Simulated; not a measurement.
# O8Sr2In2, PBE: a self-consistent calculation at fixed positions

Program: an electronic-structure code (development build), plane waves with its own PAW datasets. The cell is a known structure type with other elements put in, at an estimated volume. It was generated, and needn't be a real material.

## Input

Lengths are in Å, energies in eV and positions fractional. Keys for the starting density, mixing and convergence are left out.

```yaml
crystal:
  lattice:
    - [5.108462, 0.0, 0.0]
    - [0.0, 6.107765, 0.0]
    - [-0.135647, 0.0, 5.452498]
  atoms:
    - { symbol: O, position: [0.23977, 0.11908, 0.59863] }
    - { symbol: O, position: [0.76023, 0.11908, 0.90137] }
    - { symbol: O, position: [0.76023, 0.88092, 0.40137] }
    - { symbol: O, position: [0.23977, 0.88092, 0.09863] }
    - { symbol: O, position: [0.28482, 0.39701, 0.06319] }
    - { symbol: O, position: [0.71518, 0.39701, 0.43681] }
    - { symbol: O, position: [0.71518, 0.60299, 0.93681] }
    - { symbol: O, position: [0.28482, 0.60299, 0.56319] }
    - { symbol: Sr, position: [0.5, 0.67397, 0.25] }
    - { symbol: Sr, position: [0.5, 0.32603, 0.75] }
    - { symbol: In, position: [0.0, 0.17845, 0.25] }
    - { symbol: In, position: [0.0, 0.82155, 0.75] }
kpoints:
  mp_grid: { grid: [4, 3, 4], shift: [0.0, 0.5, 0.5] }
magnetization:
  spin_polarized: false
scf:
  occupations: { method: fermi_dirac }
  lower_state_search: "off"
hamiltonian:
  pseudopotentials: { kind: paw }
  xc: pbe
total_charge: 1
basis:
  ecutwfc: 420
```

## Result

- Free energy: -22814.3454 eV per cell, -1901.1954 eV per atom (its zero depends on the PAW datasets)
- Energy extrapolated to zero smearing: -22814.0662 eV per cell
- Valence electrons: 93
- k-points at the start of the run: 16
- Spin: not polarised

Electrons near each atom are the smooth valence density's integral over a sphere (radii in Å: O 0.95, Sr 1.40, In 1.40). The spheres may overlap, only waves up to 11 Å⁻¹ are summed, and the values aren't ionic charges.

| Atom | Electrons |
|---|---|
| O 1 | 5.48 |
| O 2 | 5.48 |
| O 3 | 5.48 |
| O 4 | 5.48 |
| O 5 | 5.46 |
| O 6 | 5.46 |
| O 7 | 5.46 |
| O 8 | 5.46 |
| Sr 9 | 8.93 |
| Sr 10 | 8.93 |
| In 11 | 11.25 |
| In 12 | 11.25 |

Long-wave Fourier components of the smooth valence density, as its integral over the cell times exp(-iG·r), in electrons:

| h k l | d, Å | Re | Im |
|---|---|---|---|
| 0 1 0 | 6.108 | 0.72 | 0.00 |
| 1 0 0 | 5.107 | 2.46 | 0.00 |
| 0 1 1 | 4.067 | -2.01 | 0.00 |
| 0 1 -1 | 4.067 | 2.01 | 0.00 |
| 1 1 0 | 3.918 | 17.8 | 0.00 |
| 1 -1 0 | 3.918 | 17.8 | 0.00 |
| 1 1 -1 | 3.211 | 21.9 | 0.00 |
| 1 -1 -1 | 3.211 | -21.9 | 0.00 |
| 1 1 1 | 3.153 | -21.1 | 0.00 |
| 1 -1 1 | 3.153 | 21.1 | 0.00 |
| 0 2 0 | 3.054 | -8.75 | 0.00 |
| 0 0 2 | 2.726 | -5.14 | 0.00 |
| 0 2 1 | 2.664 | -1.78 | 0.00 |
| 0 2 -1 | 2.664 | 1.78 | 0.00 |

This state isn't known to be the ground state.
